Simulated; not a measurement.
# AgRu, r2SCAN: a self-consistent calculation at fixed positions

Program: an electronic-structure code (development build), plane waves with its own PAW datasets. The cell is a known structure type with other elements put in, then strained and with its atoms displaced. It was generated, and needn't be a real material.

## Input

Lengths are in Å, energies in eV and positions fractional. Keys for the starting density, mixing and convergence are left out.

```yaml
crystal:
  lattice:
    - [2.944771, 0.016558, 0.052991]
    - [0.016558, 2.883947, -0.037972]
    - [0.063552, -0.04554, 3.373011]
  atoms:
    - { symbol: Ag, position: [0.039987, 0.100595, 0.030341] }
    - { symbol: Ru, position: [0.585834, 0.540908, 0.578085] }
kpoints:
  mp_grid: { grid: [6, 6, 5], shift: [0.0, 0.0, 0.0] }
magnetization:
  spin_polarized: false
scf:
  occupations: { method: fermi_dirac }
  lower_state_search: "off"
hamiltonian:
  pseudopotentials: { kind: paw }
  xc: r2scan
basis:
  ecutwfc: 500
```

## Result

- Free energy: -13492.3237 eV per cell, -6746.1619 eV per atom (its zero depends on the PAW datasets)
- Energy extrapolated to zero smearing: -13492.2741 eV per cell
- Valence electrons: 35
- k-points at the start of the run: 92
- Spin: not polarised

Electrons near each atom are the smooth valence density's integral over a sphere (radii in Å: Ag 1.40, Ru 1.40). The spheres may overlap, only waves up to 11 Å⁻¹ are summed, and the values aren't ionic charges.

| Atom | Electrons |
|---|---|
| Ag 1 | 18.60 |
| Ru 2 | 15.26 |

Long-wave Fourier components of the smooth valence density, as its integral over the cell times exp(-iG·r), in electrons:

| h k l | d, Å | Re | Im |
|---|---|---|---|
| 0 0 1 | 3.370 | 3.99 | 2.44 |
| 1 0 0 | 2.943 | 3.90 | 1.79 |
| 0 1 0 | 2.883 | 0.87 | -4.87 |
| 1 0 1 | 2.259 | 12.3 | -10.1 |
| 0 1 -1 | 2.221 | 15.2 | -2.49 |
| 1 0 -1 | 2.177 | 15.8 | -0.88 |
| 0 1 1 | 2.162 | 11.0 | -11.2 |
| 1 1 0 | 2.072 | 9.81 | -11.1 |
| 1 -1 0 | 2.047 | 13.7 | 1.52 |
| 1 -1 1 | 1.786 | 3.54 | 4.60 |
| 1 1 1 | 1.770 | 2.01 | -1.66 |
| 1 1 -1 | 1.760 | 0.94 | -3.00 |
| 1 -1 -1 | 1.716 | 1.30 | 2.65 |
| 0 0 2 | 1.685 | 8.22 | -5.83 |

This state isn't known to be the ground state.
